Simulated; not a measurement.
# Hg3Sr3O6, r2SCAN: a self-consistent calculation at fixed positions

Program: an electronic-structure code (development build), plane waves with its own PAW datasets. The cell is a known structure type with other elements put in, at an estimated volume, with no exact symmetry. It was generated, and needn't be a real material.

## Input

Lengths are in Å, energies in eV and positions fractional. Keys for the starting density, mixing and convergence are left out.

```yaml
crystal:
  lattice:
    - [3.74008521, 0.00779775, -0.00990197]
    - [-1.86329, 3.23276463, 0.00100533]
    - [-0.04905794, -0.02257406, 18.43862312]
  atoms:
    - { symbol: Hg, position: [0.388636, 0.006233, 0.668266] }
    - { symbol: Hg, position: [0.001812, 0.375592, 0.335219] }
    - { symbol: Hg, position: [0.617628, 0.617276, 0.00416] }
    - { symbol: Sr, position: [0.36227, 0.006371, 0.168076] }
    - { symbol: Sr, position: [0.051506, 0.413434, 0.832689] }
    - { symbol: Sr, position: [0.647383, 0.621396, 0.503605] }
    - { symbol: O, position: [0.609476, 0.602115, 0.114542] }
    - { symbol: O, position: [0.381038, 0.043851, 0.765974] }
    - { symbol: O, position: [0.000155, 0.368529, 0.433586] }
    - { symbol: O, position: [0.600935, 0.610366, 0.903727] }
    - { symbol: O, position: [0.000476, 0.366235, 0.226432] }
    - { symbol: O, position: [0.347427, 0.98657, 0.561702] }
kpoints:
  mp_grid: { grid: [6, 6, 1], shift: [0.5, 0.5, 0.5] }
magnetization:
  spin_polarized: false
scf:
  occupations: { method: gaussian, width: 0.0438 }
  lower_state_search: "off"
hamiltonian:
  pseudopotentials: { kind: paw }
  xc: r2scan
basis:
  ecutwfc: 500
```

## Result

- Free energy: -55564.6984 eV per cell, -4630.3915 eV per atom (its zero depends on the PAW datasets)
- Energy extrapolated to zero smearing: -55564.6984 eV per cell
- Valence electrons: 126
- k-points at the start of the run: 18
- Spin: not polarised

Electrons near each atom are the smooth valence density's integral over a sphere (radii in Å: Hg 1.40, Sr 1.40, O 0.95). The spheres may overlap, only waves up to 11 Å⁻¹ are summed, and the values aren't ionic charges.

| Atom | Electrons |
|---|---|
| Hg 1 | 19.14 |
| Hg 2 | 19.08 |
| Hg 3 | 18.96 |
| Sr 4 | 8.32 |
| Sr 5 | 8.19 |
| Sr 6 | 8.20 |
| O 7 | 5.69 |
| O 8 | 5.82 |
| O 9 | 5.81 |
| O 10 | 5.79 |
| O 11 | 5.70 |
| O 12 | 5.72 |

Long-wave Fourier components of the smooth valence density, as the integral over the cell of the density times exp(-iG·r), in electrons:

| h k l | d, Å | Re | Im |
|---|---|---|---|
| 0 0 1 | 18.438 | -0.25 | -0.84 |
| 0 0 2 | 9.219 | -0.58 | -1.61 |
| 0 0 3 | 6.146 | 15.7 | -1.51 |
| 0 0 4 | 4.610 | -0.13 | 1.60 |
| 0 0 5 | 3.688 | 0.97 | 3.37 |
| 1 0 0 | 3.244 | -12.5 | -2.51 |
| 0 1 0 | 3.237 | -13.5 | -2.31 |
| 1 -1 0 | 3.233 | -9.68 | -1.06 |
| 1 0 -1 | 3.198 | -25.4 | 37.8 |
| 1 0 1 | 3.192 | -4.60 | -9.51 |
| 0 1 -1 | 3.189 | -5.81 | -6.91 |
| 0 1 1 | 3.187 | -23.5 | 38.1 |
| 1 -1 -1 | 3.186 | 7.95 | 1.13 |
| 1 -1 1 | 3.182 | 45.6 | 0.17 |

This state isn't known to be the ground state.
